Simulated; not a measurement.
# FeSnRu2, a composed functional: a self-consistent calculation at fixed positions

Program: an electronic-structure code (development build), plane waves with its own PAW datasets. The cell is strained, with displaced atoms. It was generated, and needn't be a real material.

## Input

Lengths are in Å, energies in eV and positions fractional. Keys for the starting density, mixing and convergence are left out.

```yaml
crystal:
  lattice:
    - [-0.019528, 3.126094, 3.101334]
    - [3.004054, 0.039425, 3.042381]
    - [3.023228, 3.086315, 0.020251]
  atoms:
    - { symbol: Fe, position: [0.991836, 0.001469, 0.995956], spin: 4.0 }
    - { symbol: Sn, position: [0.546043, 0.481632, 0.478888] }
    - { symbol: Ru, position: [0.258888, 0.237594, 0.230397], spin: 2.0 }
    - { symbol: Ru, position: [0.737736, 0.738348, 0.77026], spin: 2.0 }
kpoints:
  mp_grid: { grid: [3, 3, 3], shift: [0, 0, 0] }
magnetization:
  spin_polarized: true
scf:
  occupations: { method: fermi_dirac }
hamiltonian:
  pseudopotentials: { kind: paw }
  xc:
    exchange: hjs_pbesol
    correlation: pbesol
    exx: { coeff: 0.305, omega: 0.227 }
basis:
  ecutwfc: 420
```

## Result

The hybrid ran on the mesh above. Its free energy and density were then corrected to a 5×5×5 mesh, by adding the change that a PBEsol run showed between the two meshes.

- Free energy: -22117.4562 eV per cell, -5529.3640 eV per atom (its zero depends on the PAW datasets)
- Valence electrons: 62
- k-points at the start of the run: 14
- Spin: collinear
- Total spin moment of the cell: about 4.2 μB

Electrons near each atom are the smooth valence density's integral over a sphere (radii in Å: Fe 1.40, Sn 1.40, Ru 1.40). The spheres may overlap, only waves up to 11 Å⁻¹ are summed, and the values aren't ionic charges. The spin moments are the program's own, from other spheres that don't overlap.

| Atom | Electrons | Spin moment, μB |
|---|---|---|
| Fe 1 | 15.59 | 3.59 |
| Sn 2 | 12.79 | -0.03 |
| Ru 3 | 15.44 | 0.48 |
| Ru 4 | 15.47 | 0.47 |

Long-wave Fourier components of the smooth valence density, as the integral over the cell of the density times exp(-iG·r), in electrons:

| h k l | d, Å | Re | Im |
|---|---|---|---|
| 1 0 0 | 3.575 | 1.90 | 3.28 |
| 1 1 1 | 3.544 | 1.65 | 1.09 |
| 0 0 1 | 3.514 | 5.91 | -0.91 |
| 0 1 0 | 3.485 | 3.16 | -1.16 |
| 1 0 1 | 3.086 | -0.17 | -0.60 |
| 1 1 0 | 3.061 | -0.05 | -2.69 |
| 0 1 1 | 3.023 | 0.00 | 0.79 |
| 2 1 1 | 2.202 | 27.9 | 0.43 |
| 1 0 -1 | 2.165 | 27.0 | -1.96 |
| 1 1 2 | 2.160 | 27.4 | 2.40 |
| 1 -1 0 | 2.159 | 27.1 | -2.56 |
| 0 1 -1 | 2.146 | 27.3 | 0.58 |
| 1 2 1 | 2.137 | 27.1 | 2.96 |
| 2 0 1 | 1.871 | 3.49 | 3.05 |

This state isn't known to be the ground state. The atoms' spin moments are those before the correction to the finer mesh.
